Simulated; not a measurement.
# Lu2Bi4O8Br2, r2SCAN: a self-consistent calculation at fixed positions

Program: an electronic-structure code (development build), plane waves with its own PAW datasets. The cell is a slab in vacuum. It was generated, and needn't be a real material.

## Input

Lengths are in Å, energies in eV and positions fractional. Keys for the starting density, mixing and convergence are left out.

```yaml
crystal:
  lattice:
    - [8.862305, 0.0, 0.0]
    - [-0.175769, -3.974314, 0.0]
    - [0.0, 0.0, 23.29198978]
  atoms:
    - { symbol: Lu, position: [0.00789, 0.9948, 0.46823142] }
    - { symbol: Lu, position: [0.028915, 0.970238, 0.62698802] }
    - { symbol: Bi, position: [0.728295, 0.506167, 0.37055904] }
    - { symbol: Bi, position: [0.74821, 0.46983, 0.54140138] }
    - { symbol: Bi, position: [0.282248, 0.518774, 0.38991057] }
    - { symbol: Bi, position: [0.282025, 0.538908, 0.5444949] }
    - { symbol: O, position: [0.886496, 0.02059, 0.38189484] }
    - { symbol: O, position: [0.870079, 0.985309, 0.53314419] }
    - { symbol: O, position: [0.857071, 0.461584, 0.46221696] }
    - { symbol: O, position: [0.878487, 0.505375, 0.61699445] }
    - { symbol: O, position: [0.123299, 0.022434, 0.36493233] }
    - { symbol: O, position: [0.149136, 0.015219, 0.54497001] }
    - { symbol: O, position: [0.16583, 0.46877, 0.4543532] }
    - { symbol: O, position: [0.155732, 0.461607, 0.62352024] }
    - { symbol: Br, position: [0.509282, 0.987629, 0.449872] }
    - { symbol: Br, position: [0.527424, 0.970624, 0.63506768] }
kpoints:
  mp_grid: { grid: [2, 5, 1], shift: [0.0, 0.5, 0.0] }
magnetization:
  spin_polarized: false
scf:
  occupations: { method: cold, width: 0.1141 }
  lower_state_search: "off"
hamiltonian:
  pseudopotentials: { kind: paw }
  xc: r2scan
efield:
  axis: 3
  dipole_correction: true
basis:
  ecutwfc: 500
```

## Result

- Free energy: -89268.7969 eV per cell, -5579.2998 eV per atom (its zero depends on the PAW datasets)
- Energy extrapolated to zero smearing: -89268.8013 eV per cell
- Valence electrons: 172
- k-points at the start of the run: 6
- Spin: not polarised

Electrons near each atom are the smooth valence density's integral over a sphere (radii in Å: Lu 1.40, Bi 1.40, O 0.95, Br 1.40). The spheres may overlap, only waves up to 11 Å⁻¹ are summed, and the values aren't ionic charges.

| Atom | Electrons |
|---|---|
| Lu 1 | 23.25 |
| Lu 2 | 22.83 |
| Bi 3 | 12.48 |
| Bi 4 | 12.86 |
| Bi 5 | 13.05 |
| Bi 6 | 12.66 |
| O 7 | 5.49 |
| O 8 | 5.82 |
| O 9 | 5.71 |
| O 10 | 5.68 |
| O 11 | 5.45 |
| O 12 | 5.76 |
| O 13 | 5.89 |
| O 14 | 5.68 |
| Br 15 | 6.09 |
| Br 16 | 6.00 |

Long-wave Fourier components of the smooth valence density, as its integral over the cell times exp(-iG·r), in electrons:

| h k l | d, Å | Re | Im |
|---|---|---|---|
| 0 0 1 | 23.292 | -143 | 3.14 |
| 0 0 2 | 11.646 | 73.4 | -3.75 |
| 1 0 0 | 8.854 | 56.8 | -5.53 |
| 1 0 1 | 8.276 | -44.3 | 14.7 |
| 1 0 -1 | 8.276 | -51.5 | -5.33 |
| 0 0 3 | 7.764 | -3.13 | 0.95 |
| 1 0 2 | 7.048 | 22.2 | -15.2 |
| 1 0 -2 | 7.048 | 30.3 | 10.6 |
| 1 0 3 | 5.837 | -3.13 | 4.21 |
| 1 0 -3 | 5.837 | -4.47 | -6.72 |
| 0 0 4 | 5.823 | -33.0 | 3.86 |
| 1 0 4 | 4.865 | -3.71 | 14.5 |
| 1 0 -4 | 4.865 | -12.0 | -4.84 |
| 0 0 5 | 4.658 | 26.5 | -7.88 |

This state isn't known to be the ground state.
